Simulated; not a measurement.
# LiCs2F6Ga, PBE: a self-consistent calculation at fixed positions

Program: an electronic-structure code (development build), plane waves with its own PAW datasets. The cell is strained, with displaced atoms. It was generated, and needn't be a real material.

## Input

Lengths are in Å, energies in eV and positions fractional. Keys for the starting density, mixing and convergence are left out.

```yaml
crystal:
  lattice:
    - [3.241592, 5.508437, 0.126237]
    - [-3.128311, 5.443034, 0.081541]
    - [0.036378, 0.097635, 5.026495]
  atoms:
    - { symbol: Li, position: [0.0067, 0.977995, 0.508634] }
    - { symbol: Cs, position: [0.321862, 0.329112, 0.276951] }
    - { symbol: Cs, position: [0.674484, 0.657341, 0.727836] }
    - { symbol: F, position: [0.146325, 0.13771, 0.773373] }
    - { symbol: F, position: [0.714137, 0.140517, 0.773913] }
    - { symbol: F, position: [0.115253, 0.750108, 0.759189] }
    - { symbol: F, position: [0.269386, 0.875324, 0.233647] }
    - { symbol: F, position: [0.870074, 0.857333, 0.247123] }
    - { symbol: F, position: [0.872362, 0.278144, 0.248321] }
    - { symbol: Ga, position: [0.987721, 0.019746, 0.997408] }
kpoints:
  mp_grid: { grid: [3, 4, 4], shift: [0.5, 0.5, 0.0] }
magnetization:
  spin_polarized: false
scf:
  occupations: { method: fermi_dirac }
  lower_state_search: "off"
hamiltonian:
  pseudopotentials: { kind: paw }
  xc: pbe
basis:
  ecutwfc: 420
```

## Result

- Free energy: -20190.7199 eV per cell, -2019.0720 eV per atom (its zero depends on the PAW datasets)
- Energy extrapolated to zero smearing: -20190.7199 eV per cell
- Valence electrons: 76
- k-points at the start of the run: 24
- Spin: not polarised

Electrons near each atom are the smooth valence density's integral over a sphere (radii in Å: Li 1.40, Cs 1.40, F 0.96, Ga 1.40). The spheres may overlap, only waves up to 11 Å⁻¹ are summed, and the values aren't ionic charges.

| Atom | Electrons |
|---|---|
| Li 1 | 4.08 |
| Cs 2 | 6.69 |
| Cs 3 | 6.69 |
| F 4 | 6.73 |
| F 5 | 6.71 |
| F 6 | 6.75 |
| F 7 | 6.71 |
| F 8 | 6.72 |
| F 9 | 6.72 |
| Ga 10 | 13.16 |

Long-wave Fourier components of the smooth valence density, as its integral over the cell times exp(-iG·r), in electrons:

| h k l | d, Å | Re | Im |
|---|---|---|---|
| 1 0 0 | 5.553 | 23.8 | 0.48 |
| 1 1 0 | 5.472 | 20.9 | -0.96 |
| 0 1 0 | 5.457 | 23.2 | -1.49 |
| 0 0 1 | 5.023 | 9.91 | 0.17 |
| 1 0 1 | 3.785 | 6.99 | -0.20 |
| 1 1 1 | 3.773 | 9.62 | -0.40 |
| 0 1 1 | 3.709 | 8.94 | -1.28 |
| 0 1 -1 | 3.682 | 11.0 | -2.57 |
| 1 0 -1 | 3.669 | 10.6 | 1.03 |
| 1 1 -1 | 3.632 | 9.48 | -1.68 |
| 2 1 0 | 3.193 | 9.20 | 1.01 |
| 1 -1 0 | 3.184 | 10.9 | -1.57 |
| 1 2 0 | 3.138 | 9.44 | 0.50 |
| 2 0 0 | 2.777 | -3.90 | 0.28 |

This state isn't known to be the ground state.
